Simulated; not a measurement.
# Ti4O8, r2SCAN +U: a self-consistent calculation at fixed positions

Program: an electronic-structure code (development build), plane waves with its own PAW datasets. The cell is a known structure type with other elements put in, at an estimated volume. It was generated, and needn't be a real material.

## Input

Lengths are in Å, energies in eV and positions fractional. Keys for the starting density, mixing and convergence are left out.

```yaml
crystal:
  lattice:
    - [4.521156, 0.0, 3.125808]
    - [0.0, 4.521156, 0.0]
    - [4.521156, 0.0, -3.125808]
  atoms:
    - { symbol: Ti, position: [0.0, 0.0, 0.0], spin: 1.0 }
    - { symbol: Ti, position: [0.5, 0.0, 0.5], spin: 1.0 }
    - { symbol: Ti, position: [0.0, 0.5, 0.5], spin: 1.0 }
    - { symbol: Ti, position: [0.5, 0.5, 0.0], spin: 1.0 }
    - { symbol: O, position: [0.1528, 0.3056, 0.1528] }
    - { symbol: O, position: [0.6528, 0.3056, 0.6528] }
    - { symbol: O, position: [0.3472, 0.8056, 0.8472] }
    - { symbol: O, position: [0.8472, 0.8056, 0.3472] }
    - { symbol: O, position: [0.3472, 0.6944, 0.3472] }
    - { symbol: O, position: [0.8472, 0.6944, 0.8472] }
    - { symbol: O, position: [0.1528, 0.1944, 0.6528] }
    - { symbol: O, position: [0.6528, 0.1944, 0.1528] }
kpoints:
  mp_grid: { grid: [4, 4, 4], shift: [0.5, 0.5, 0.5] }
magnetization:
  spin_polarized: true
scf:
  occupations: { method: cold, width: 0.0232 }
hamiltonian:
  pseudopotentials: { kind: paw }
  xc: r2scan
  hubbard:
    projectors: all-electron-ortho-atomic
    sites: [{ species: Ti, l: d, u: 2.71, j: 0.99 }]
basis:
  ecutwfc: 500
```

## Result

- Free energy: -14579.1556 eV per cell, -1214.9296 eV per atom (its zero depends on the PAW datasets)
- Energy extrapolated to zero smearing: -14579.1556 eV per cell
- Valence electrons: 96
- k-points at the start of the run: 12
- Spin: collinear, with every site's spin moment under 0.01 μB

Electrons near each atom are the smooth valence density's integral over a sphere (radii in Å: Ti 1.40, O 0.95). The spheres may overlap, only waves up to 11 Å⁻¹ are summed, and the values aren't ionic charges.

| Atom | Electrons |
|---|---|
| Ti 1 | 11.61 |
| Ti 2 | 11.61 |
| Ti 3 | 11.61 |
| Ti 4 | 11.61 |
| O 5 | 5.79 |
| O 6 | 5.79 |
| O 7 | 5.79 |
| O 8 | 5.79 |
| O 9 | 5.79 |
| O 10 | 5.79 |
| O 11 | 5.79 |
| O 12 | 5.79 |

Long-wave Fourier components of the smooth valence density, as its integral over the cell times exp(-iG·r), in electrons:

| h k l | d, Å | Re | Im |
|---|---|---|---|
| 1 1 1 | 3.197 | 33.8 | 0.00 |
| 1 -1 1 | 3.197 | 33.8 | 0.00 |
| 0 0 2 | 2.571 | 13.7 | 0.00 |
| 1 1 -1 | 2.571 | 13.7 | 0.00 |
| 1 -1 -1 | 2.571 | 13.7 | 0.00 |
| 2 0 0 | 2.571 | 13.7 | 0.00 |
| 0 2 0 | 2.261 | 0.26 | 0.00 |
| 2 0 2 | 2.261 | 0.26 | 0.00 |
| 0 1 2 | 2.235 | -25.0 | 0.00 |
| 0 1 -2 | 2.235 | 25.0 | 0.00 |
| 2 1 0 | 2.235 | -25.0 | 0.00 |
| 2 -1 0 | 2.235 | 25.0 | 0.00 |
| 1 2 1 | 2.022 | 15.0 | 0.00 |
| 1 -2 1 | 2.022 | -15.0 | 0.00 |

This state isn't known to be the ground state.
